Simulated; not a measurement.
# Ru2O4, ωPBEh: a self-consistent calculation at fixed positions

Program: an electronic-structure code (development build), plane waves with its own PAW datasets. The cell is strained, with displaced atoms. It was generated, and needn't be a real material.

## Input

Lengths are in Å, energies in eV and positions fractional. Keys for the starting density, mixing and convergence are left out.

```yaml
crystal:
  lattice:
    - [4.445985, -0.014653, -0.045047]
    - [-0.014484, 4.533224, -0.034971]
    - [-0.031059, -0.024394, 3.157875]
  atoms:
    - { symbol: Ru, position: [0.997263, 0.058611, 0.965191], spin: 2.0 }
    - { symbol: Ru, position: [0.481722, 0.522908, 0.564151], spin: -2.0 }
    - { symbol: O, position: [0.316081, 0.280373, 0.031889] }
    - { symbol: O, position: [0.722504, 0.718636, 0.987114] }
    - { symbol: O, position: [0.795038, 0.196419, 0.559743] }
    - { symbol: O, position: [0.179805, 0.763188, 0.445263] }
kpoints:
  mp_grid: { grid: [4, 4, 6], shift: [0, 0, 0] }
magnetization:
  spin_polarized: true
scf:
  occupations: { method: fermi_dirac }
hamiltonian:
  pseudopotentials: { kind: paw }
  xc: wpbeh
basis:
  ecutwfc: 420
```

## Result

- Free energy: -14020.0108 eV per cell, -2336.6685 eV per atom (its zero depends on the PAW datasets)
- Energy extrapolated to zero smearing: -14020.0092 eV per cell
- Valence electrons: 56
- k-points at the start of the run: 52
- Spin: collinear
- Total spin moment of the cell: about 0.0 μB

Electrons near each atom are the smooth valence density's integral over a sphere (radii in Å: Ru 1.40, O 0.95). The spheres may overlap, only waves up to 11 Å⁻¹ are summed, and the values aren't ionic charges. The spin moments are the program's own, from other spheres that don't overlap.

| Atom | Electrons | Spin moment, μB |
|---|---|---|
| Ru 1 | 16.36 | 0.78 |
| Ru 2 | 15.78 | -0.84 |
| O 3 | 5.89 | 0.12 |
| O 4 | 5.75 | 0.01 |
| O 5 | 5.94 | 0.08 |
| O 6 | 5.77 | -0.22 |

Long-wave Fourier components of the smooth valence density, as the integral over the cell of the density times exp(-iG·r), in electrons:

| h k l | d, Å | Re | Im |
|---|---|---|---|
| 0 1 0 | 4.533 | -0.58 | -2.31 |
| 1 0 0 | 4.445 | 0.75 | -0.50 |
| 1 -1 0 | 3.184 | 20.0 | 5.51 |
| 1 1 0 | 3.163 | 19.8 | -0.89 |
| 0 0 1 | 3.157 | 1.08 | 5.62 |
| 0 1 -1 | 2.610 | 10.1 | -3.06 |
| 1 0 -1 | 2.599 | 13.9 | 2.47 |
| 0 1 1 | 2.572 | 13.5 | -5.13 |
| 1 0 1 | 2.550 | 7.13 | -0.14 |
| 0 2 0 | 2.266 | -0.89 | -8.35 |
| 1 1 -1 | 2.263 | -13.9 | -7.48 |
| 1 -1 -1 | 2.246 | 15.1 | -3.81 |
| 1 -1 1 | 2.238 | 9.54 | 3.34 |
| 2 0 0 | 2.223 | 2.87 | 2.41 |

This state isn't known to be the ground state.
